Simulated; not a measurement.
# CsP3Cu4, r2SCAN: a self-consistent calculation at fixed positions

Program: an electronic-structure code (development build), plane waves with its own PAW datasets. The cell is a known structure type with other elements put in, then strained and with its atoms displaced. It was generated, and needn't be a real material.

## Input

Lengths are in Å, energies in eV and positions fractional. Keys for the starting density, mixing and convergence are left out.

```yaml
crystal:
  lattice:
    - [4.02568, 0.066361, -0.043918]
    - [0.066361, 4.193739, 0.015367]
    - [-0.111079, 0.038866, 10.359444]
  atoms:
    - { symbol: Cs, position: [0.004185, 0.99814, 0.502003] }
    - { symbol: P, position: [0.519362, 0.523501, 0.270453] }
    - { symbol: P, position: [0.486524, 0.524986, 0.719684] }
    - { symbol: P, position: [0.997778, 0.997237, 0.012062] }
    - { symbol: Cu, position: [0.980562, 0.517965, 0.152485] }
    - { symbol: Cu, position: [0.498317, 0.007612, 0.151891] }
    - { symbol: Cu, position: [0.017622, 0.497451, 0.857896] }
    - { symbol: Cu, position: [0.497847, 0.005298, 0.848995] }
kpoints:
  mp_grid: { grid: [5, 4, 2], shift: [0.5, 0.0, 0.0] }
magnetization:
  spin_polarized: true
  magnetic_field: -109.66
scf:
  occupations: { method: fermi_dirac }
hamiltonian:
  pseudopotentials: { kind: paw }
  xc: r2scan
total_charge: -1
basis:
  ecutwfc: 500
```

## Result

- Free energy: -34480.8414 eV per cell, -4310.1052 eV per atom (its zero depends on the PAW datasets)
- Energy extrapolated to zero smearing: -34480.7576 eV per cell
- Valence electrons: 101
- k-points at the start of the run: 22
- Spin: collinear, with every site's spin moment under 0.01 μB

Electrons near each atom are the smooth valence density's integral over a sphere (radii in Å: Cs 1.40, P 1.39, Cu 1.40). The spheres may overlap, only waves up to 11 Å⁻¹ are summed, and the values aren't ionic charges.

| Atom | Electrons |
|---|---|
| Cs 1 | 6.74 |
| P 2 | 4.59 |
| P 3 | 4.48 |
| P 4 | 4.58 |
| Cu 5 | 18.62 |
| Cu 6 | 18.57 |
| Cu 7 | 18.42 |
| Cu 8 | 18.41 |

Long-wave Fourier components of the smooth valence density, as its integral over the cell times exp(-iG·r), in electrons:

| h k l | d, Å | Re | Im |
|---|---|---|---|
| 0 0 1 | 10.357 | 38.8 | -1.07 |
| 0 0 2 | 5.179 | -18.3 | -0.42 |
| 0 1 0 | 4.192 | 1.88 | 1.30 |
| 1 0 0 | 4.023 | 1.45 | -0.18 |
| 0 1 1 | 3.897 | 0.01 | 0.37 |
| 0 1 -1 | 3.875 | -2.93 | -0.41 |
| 1 0 -1 | 3.778 | -3.86 | 0.61 |
| 1 0 1 | 3.723 | 3.25 | -0.73 |
| 0 0 3 | 3.453 | -57.5 | 2.88 |
| 0 1 2 | 3.271 | 9.62 | -1.39 |
| 0 1 -2 | 3.246 | 6.12 | 0.08 |
| 1 0 -2 | 3.211 | 7.46 | -0.65 |
| 1 0 2 | 3.144 | 13.6 | 0.08 |
| 1 1 0 | 2.951 | -49.7 | 1.46 |

This state isn't known to be the ground state.
